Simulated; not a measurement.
# In4O8Cd2, r2SCAN: a self-consistent calculation at fixed positions

Program: an electronic-structure code (development build), plane waves with its own PAW datasets. The cell matches entry 8104161 of the Crystallography Open Database, at 1.004 times its volume per atom.

## Input

Lengths are in Å, energies in eV and positions fractional. Keys for the starting density, mixing and convergence are left out.

```yaml
crystal:
  lattice:
    - [0.0, 4.588407, 4.588407]
    - [4.588407, 0.0, 4.588407]
    - [4.588407, 4.588407, 0.0]
  atoms:
    - { symbol: In, position: [0.625, 0.625, 0.625] }
    - { symbol: In, position: [0.125, 0.625, 0.625] }
    - { symbol: In, position: [0.625, 0.625, 0.125] }
    - { symbol: In, position: [0.625, 0.125, 0.625] }
    - { symbol: O, position: [0.865, 0.865, 0.865] }
    - { symbol: O, position: [0.845, 0.385, 0.385] }
    - { symbol: O, position: [0.865, 0.865, 0.405] }
    - { symbol: O, position: [0.385, 0.845, 0.385] }
    - { symbol: O, position: [0.405, 0.865, 0.865] }
    - { symbol: O, position: [0.385, 0.385, 0.385] }
    - { symbol: O, position: [0.865, 0.405, 0.865] }
    - { symbol: O, position: [0.385, 0.385, 0.845] }
    - { symbol: Cd, position: [0.0, 0.0, 0.0] }
    - { symbol: Cd, position: [0.25, 0.25, 0.25] }
kpoints:
  mp_grid: { grid: [4, 4, 4], shift: [0.0, 0.0, 0.0] }
magnetization:
  spin_polarized: false
scf:
  occupations: { method: fermi_dirac }
  lower_state_search: "off"
hamiltonian:
  pseudopotentials: { kind: paw }
  xc: r2scan
basis:
  ecutwfc: 500
```

## Result

- Free energy: -43535.0583 eV per cell, -3109.6470 eV per atom (its zero depends on the PAW datasets)
- Energy extrapolated to zero smearing: -43535.0582 eV per cell
- Valence electrons: 140
- k-points at the start of the run: 8
- Spin: not polarised

Electrons near each atom are the smooth valence density's integral over a sphere (radii in Å: In 1.40, O 0.95, Cd 1.40). The spheres may overlap, only waves up to 11 Å⁻¹ are summed, and the values aren't ionic charges.

| Atom | Electrons |
|---|---|
| In 1 | 11.56 |
| In 2 | 11.56 |
| In 3 | 11.56 |
| In 4 | 11.56 |
| O 5 | 5.70 |
| O 6 | 5.70 |
| O 7 | 5.70 |
| O 8 | 5.70 |
| O 9 | 5.70 |
| O 10 | 5.70 |
| O 11 | 5.70 |
| O 12 | 5.70 |
| Cd 13 | 18.84 |
| Cd 14 | 18.84 |

Long-wave Fourier components of the smooth valence density, as its integral over the cell times exp(-iG·r), in electrons:

| h k l | d, Å | Re | Im |
|---|---|---|---|
| 0 0 1 | 5.298 | -0.54 | 0.54 |
| 0 1 0 | 5.298 | -0.54 | 0.54 |
| 1 0 0 | 5.298 | -0.54 | 0.54 |
| 1 1 1 | 5.298 | -0.54 | -0.54 |
| 1 2 1 | 3.244 | 28.8 | 0.00 |
| 2 1 1 | 3.244 | 28.8 | 0.00 |
| 0 1 -1 | 3.244 | 28.8 | 0.00 |
| 1 0 -1 | 3.244 | 28.8 | 0.00 |
| 1 1 2 | 3.244 | 28.8 | 0.00 |
| 1 -1 0 | 3.244 | 28.8 | 0.00 |
| 0 1 2 | 2.767 | 21.9 | 21.9 |
| 0 2 1 | 2.767 | 21.9 | 21.9 |
| 1 0 2 | 2.767 | 21.9 | 21.9 |
| 1 1 -1 | 2.767 | 21.9 | -21.9 |

This state isn't known to be the ground state.
